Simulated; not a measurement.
# Ag2AsKO4, a composed functional: a self-consistent calculation at fixed positions

Program: an electronic-structure code (development build), plane waves with its own PAW datasets. The cell is a slab in vacuum. It was generated, and needn't be a real material.

## Input

Lengths are in Å, energies in eV and positions fractional. Keys for the starting density, mixing and convergence are left out.

```yaml
crystal:
  lattice:
    - [5.630861, 0.0, 0.0]
    - [2.492506, 5.023545, 0.0]
    - [0.0, 0.0, 20.48328797]
  atoms:
    - { symbol: Ag, position: [0.578917, 0.593369, 0.47231642] }
    - { symbol: Ag, position: [0.867387, 0.897064, 0.58502756] }
    - { symbol: As, position: [0.943327, 0.928274, 0.41790222] }
    - { symbol: K, position: [0.241399, 0.235206, 0.52916008] }
    - { symbol: O, position: [0.953264, 0.629859, 0.42431586] }
    - { symbol: O, position: [0.777409, 0.113063, 0.48587125] }
    - { symbol: O, position: [0.344766, 0.687298, 0.57247702] }
    - { symbol: O, position: [0.250272, 0.914617, 0.41497244] }
kpoints:
  mp_grid: { grid: [4, 4, 1], shift: [0.5, 0.0, 0.0] }
magnetization:
  spin_polarized: false
scf:
  occupations: { method: methfessel_paxton, width: 0.0105 }
  lower_state_search: "off"
hamiltonian:
  pseudopotentials: { kind: paw }
  xc:
    exchange: { pbe: { weight: 1.0, kappa: 1.012, mu: 0.1143 } }
    correlation: lyp
efield:
  axis: 3
  dipole_correction: true
  amplitude: -0.214
basis:
  ecutwfc: 420
```

## Result

- Free energy: -23553.7176 eV per cell, -2944.2147 eV per atom (its zero depends on the PAW datasets)
- Energy extrapolated to zero smearing: -23553.7176 eV per cell
- Valence electrons: 86
- k-points at the start of the run: 8
- Spin: not polarised

Electrons near each atom are the smooth valence density's integral over a sphere (radii in Å: Ag 1.40, As 1.40, K 1.40, O 0.95). The spheres may overlap, only waves up to 11 Å⁻¹ are summed, and the values aren't ionic charges.

| Atom | Electrons |
|---|---|
| Ag 1 | 17.82 |
| Ag 2 | 17.79 |
| As 3 | 15.90 |
| K 4 | 7.82 |
| O 5 | 5.68 |
| O 6 | 5.65 |
| O 7 | 5.33 |
| O 8 | 5.64 |

Long-wave Fourier components of the smooth valence density, as its integral over the cell times exp(-iG·r), in electrons:

| h k l | d, Å | Re | Im |
|---|---|---|---|
| 0 0 1 | 20.483 | -78.0 | -3.06 |
| 0 0 2 | 10.242 | 56.7 | 5.79 |
| 0 0 3 | 6.828 | -28.7 | -7.94 |
| 0 0 4 | 5.121 | 2.09 | 9.32 |
| 1 0 0 | 5.044 | 11.7 | 13.7 |
| 0 1 0 | 5.024 | 14.2 | 25.5 |
| 1 0 1 | 4.898 | -9.48 | -14.1 |
| 1 0 -1 | 4.898 | -7.65 | -10.9 |
| 0 1 1 | 4.879 | -9.91 | -20.5 |
| 0 1 -1 | 4.879 | -12.2 | -23.4 |
| 1 1 0 | 4.776 | 18.2 | 9.92 |
| 1 1 1 | 4.651 | -22.6 | -10.3 |
| 1 1 -1 | 4.651 | -10.1 | -4.20 |
| 1 0 2 | 4.525 | 0.89 | 11.7 |

This state isn't known to be the ground state.
